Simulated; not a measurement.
# SnMnRu2, a composed functional: a self-consistent calculation at fixed positions

Program: an electronic-structure code (development build), plane waves with its own PAW datasets. The cell is a known structure type with other elements put in, then strained and with its atoms displaced. It was generated, and needn't be a real material.

## Input

Lengths are in Å, energies in eV and positions fractional. Keys for the starting density, mixing and convergence are left out.

```yaml
crystal:
  lattice:
    - [-0.035272, 3.133483, 3.247154]
    - [2.93506, 0.153828, 3.058055]
    - [3.163279, 3.172603, -0.074391]
  atoms:
    - { symbol: Sn, position: [0.518636, 0.498493, 0.594763] }
    - { symbol: Mn, position: [0.978, 0.038081, 0.124233] }
    - { symbol: Ru, position: [0.277137, 0.259151, 0.219884] }
    - { symbol: Ru, position: [0.71996, 0.75804, 0.788024] }
kpoints:
  mp_grid: { grid: [5, 5, 5], shift: [0.0, 0.0, 0.5] }
magnetization:
  spin_polarized: false
scf:
  occupations: { method: fermi_dirac }
  lower_state_search: "off"
hamiltonian:
  pseudopotentials: { kind: paw }
  xc:
    exchange: { pbe: { weight: 1.0, kappa: 1.227, mu: 0.1326 } }
    correlation: { pbe: { weight: 1.0, beta: 0.0735 } }
basis:
  ecutwfc: 420
```

## Result

- Free energy: -21443.7198 eV per cell, -5360.9299 eV per atom (its zero depends on the PAW datasets)
- Energy extrapolated to zero smearing: -21443.6129 eV per cell
- Valence electrons: 61
- k-points at the start of the run: 63
- Spin: not polarised

Electrons near each atom are the smooth valence density's integral over a sphere (radii in Å: Sn 1.40, Mn 1.40, Ru 1.40). The spheres may overlap, only waves up to 11 Å⁻¹ are summed, and the values aren't ionic charges.

| Atom | Electrons |
|---|---|
| Sn 1 | 12.89 |
| Mn 2 | 14.86 |
| Ru 3 | 15.44 |
| Ru 4 | 15.41 |

Long-wave Fourier components of the smooth valence density, as the integral over the cell of the density times exp(-iG·r), in electrons:

| h k l | d, Å | Re | Im |
|---|---|---|---|
| 0 0 1 | 3.720 | 5.21 | -2.93 |
| 1 0 0 | 3.651 | -2.02 | 2.67 |
| 1 1 1 | 3.605 | -0.55 | -2.76 |
| 0 1 0 | 3.370 | 1.78 | -2.71 |
| 1 1 0 | 3.179 | -0.78 | -1.12 |
| 1 0 1 | 3.070 | -5.02 | -11.5 |
| 0 1 1 | 3.054 | -6.79 | -12.1 |
| 1 0 -1 | 2.304 | 23.8 | 10.1 |
| 2 1 1 | 2.255 | 23.9 | -10.9 |
| 1 1 2 | 2.239 | 14.0 | -15.2 |
| 0 1 -1 | 2.165 | 24.3 | 7.03 |
| 1 2 1 | 2.114 | 20.1 | -12.1 |
| 1 -1 0 | 2.098 | 25.0 | 2.95 |
| 2 1 0 | 1.962 | 6.27 | 1.24 |

This state isn't known to be the ground state. Spin polarisation was switched off, and a magnetic state may lie much lower.
